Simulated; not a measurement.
# As2Ca2O8, a composed functional: a self-consistent calculation at fixed positions

Program: an electronic-structure code (development build), plane waves with its own PAW datasets. The cell is a known structure type with other elements put in, then strained and with its atoms displaced. It was generated, and needn't be a real material.

## Input

Lengths are in Å, energies in eV and positions fractional. Keys for the starting density, mixing and convergence are left out.

```yaml
crystal:
  lattice:
    - [4.894118, 0.043292, 0.097731]
    - [0.062536, 6.878278, 0.012582]
    - [-0.227492, 0.006656, 5.405255]
  atoms:
    - { symbol: As, position: [0.761156, 0.271733, 0.106825] }
    - { symbol: As, position: [0.322611, 0.783973, 0.8876] }
    - { symbol: Ca, position: [0.196413, 0.241159, 0.66491] }
    - { symbol: Ca, position: [0.834782, 0.744962, 0.294386] }
    - { symbol: O, position: [0.833277, 0.254667, 0.83724] }
    - { symbol: O, position: [0.189238, 0.712027, 0.138583] }
    - { symbol: O, position: [0.36554, 0.252261, 0.040739] }
    - { symbol: O, position: [0.64073, 0.755845, 0.003338] }
    - { symbol: O, position: [0.831637, 0.089228, 0.286982] }
    - { symbol: O, position: [0.178372, 0.55773, 0.730318] }
    - { symbol: O, position: [0.177526, 0.949289, 0.733119] }
    - { symbol: O, position: [0.850761, 0.459681, 0.301193] }
kpoints:
  mp_grid: { grid: [4, 3, 4], shift: [0.0, 0.0, 0.5] }
magnetization:
  spin_polarized: false
scf:
  occupations: { method: fermi_dirac }
  lower_state_search: "off"
hamiltonian:
  pseudopotentials: { kind: paw }
  xc: { exchange: { rpbe: 0.34, rpw86: 0.66 }, correlation: vwn5 }
basis:
  ecutwfc: 420
```

## Result

- Free energy: -18170.1303 eV per cell, -1514.1775 eV per atom (its zero depends on the PAW datasets)
- Energy extrapolated to zero smearing: -18169.9677 eV per cell
- Valence electrons: 98
- k-points at the start of the run: 24
- Spin: not polarised

Electrons near each atom are the smooth valence density's integral over a sphere (radii in Å: As 1.40, Ca 1.40, O 0.95). The spheres may overlap, only waves up to 11 Å⁻¹ are summed, and the values aren't ionic charges.

| Atom | Electrons |
|---|---|
| As 1 | 17.11 |
| As 2 | 17.18 |
| Ca 3 | 8.91 |
| Ca 4 | 9.54 |
| O 5 | 6.06 |
| O 6 | 5.92 |
| O 7 | 5.54 |
| O 8 | 5.89 |
| O 9 | 5.83 |
| O 10 | 5.53 |
| O 11 | 5.96 |
| O 12 | 5.77 |

Long-wave Fourier components of the smooth valence density, as its integral over the cell times exp(-iG·r), in electrons:

| h k l | d, Å | Re | Im |
|---|---|---|---|
| 0 1 0 | 6.877 | -0.83 | -0.99 |
| 0 0 1 | 5.409 | 26.5 | -1.22 |
| 1 0 0 | 4.893 | 10.4 | -0.14 |
| 0 1 1 | 4.258 | -1.31 | 7.34 |
| 0 1 -1 | 4.245 | 2.13 | -1.85 |
| 1 1 0 | 4.021 | 14.2 | -8.92 |
| 1 -1 0 | 3.954 | -18.9 | 2.27 |
| 1 0 -1 | 3.669 | -43.8 | 5.12 |
| 1 0 1 | 3.589 | 21.5 | -3.16 |
| 0 2 0 | 3.439 | -37.2 | 2.30 |
| 1 1 -1 | 3.253 | 5.51 | -6.02 |
| 1 -1 -1 | 3.222 | -10.0 | 2.34 |
| 1 1 1 | 3.202 | 24.1 | -3.47 |
| 1 -1 1 | 3.162 | -22.5 | 2.24 |

This state isn't known to be the ground state.
